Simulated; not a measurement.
# Cl6Ti2Co2, r2SCAN: a self-consistent calculation at fixed positions

Program: an electronic-structure code (development build), plane waves with its own PAW datasets. The cell is a known structure type with other elements put in, at an estimated volume. It was generated, and needn't be a real material.

## Input

Lengths are in Å, energies in eV and positions fractional. Keys for the starting density, mixing and convergence are left out.

```yaml
crystal:
  lattice:
    - [2.9897874, -2.11845262, -5.3806695]
    - [0.0, 3.66423407, -5.3806695]
    - [4.09739989, 2.11845262, 5.3806695]
  atoms:
    - { symbol: Cl, position: [0.555, 0.96, 0.75] }
    - { symbol: Cl, position: [0.235, 0.555, 0.75] }
    - { symbol: Cl, position: [0.96, 0.235, 0.75] }
    - { symbol: Cl, position: [0.445, 0.04, 0.25] }
    - { symbol: Cl, position: [0.765, 0.445, 0.25] }
    - { symbol: Cl, position: [0.04, 0.765, 0.25] }
    - { symbol: Ti, position: [0.142, 0.142, 0.426] }
    - { symbol: Ti, position: [0.858, 0.858, 0.574] }
    - { symbol: Co, position: [0.358, 0.358, 0.074] }
    - { symbol: Co, position: [0.642, 0.642, 0.926] }
kpoints:
  mp_grid: { grid: [4, 4, 3], shift: [0.5, 0.5, 0.0] }
magnetization:
  spin_polarized: false
scf:
  occupations: { method: fermi_dirac }
  lower_state_search: "off"
hamiltonian:
  pseudopotentials: { kind: paw }
  xc: r2scan
total_charge: -2
basis:
  ecutwfc: 500
```

## Result

- Free energy: -21762.4492 eV per cell, -2176.2449 eV per atom (its zero depends on the PAW datasets)
- Energy extrapolated to zero smearing: -21762.1699 eV per cell
- Valence electrons: 102
- k-points at the start of the run: 24
- Spin: not polarised

Electrons near each atom are the smooth valence density's integral over a sphere (radii in Å: Cl 1.28, Ti 1.40, Co 1.39). The spheres may overlap, only waves up to 11 Å⁻¹ are summed, and the values aren't ionic charges.

| Atom | Electrons |
|---|---|
| Cl 1 | 6.32 |
| Cl 2 | 6.32 |
| Cl 3 | 6.32 |
| Cl 4 | 6.32 |
| Cl 5 | 6.32 |
| Cl 6 | 6.32 |
| Ti 7 | 10.88 |
| Ti 8 | 10.88 |
| Co 9 | 16.23 |
| Co 10 | 16.23 |

Long-wave Fourier components of the smooth valence density, as its integral over the cell times exp(-iG·r), in electrons:

| h k l | d, Å | Re | Im |
|---|---|---|---|
| 0 0 1 | 6.008 | 9.54 | 0.00 |
| 1 0 0 | 5.381 | -5.38 | 0.00 |
| 0 1 0 | 5.381 | -5.38 | 0.00 |
| 1 1 -1 | 5.381 | -5.38 | 0.00 |
| 1 0 -1 | 4.780 | -14.7 | 0.00 |
| 0 1 -1 | 4.780 | -14.7 | 0.00 |
| 1 1 0 | 4.780 | -14.7 | 0.00 |
| 0 1 1 | 3.520 | -36.2 | 0.00 |
| 1 0 1 | 3.520 | -36.2 | 0.00 |
| 1 1 -2 | 3.520 | -36.2 | 0.00 |
| 1 -1 0 | 3.255 | 31.0 | 0.00 |
| 2 1 -1 | 3.255 | 31.0 | 0.00 |
| 1 2 -1 | 3.255 | 31.0 | 0.00 |
| 1 0 -2 | 3.037 | 1.75 | 0.00 |

This state isn't known to be the ground state.
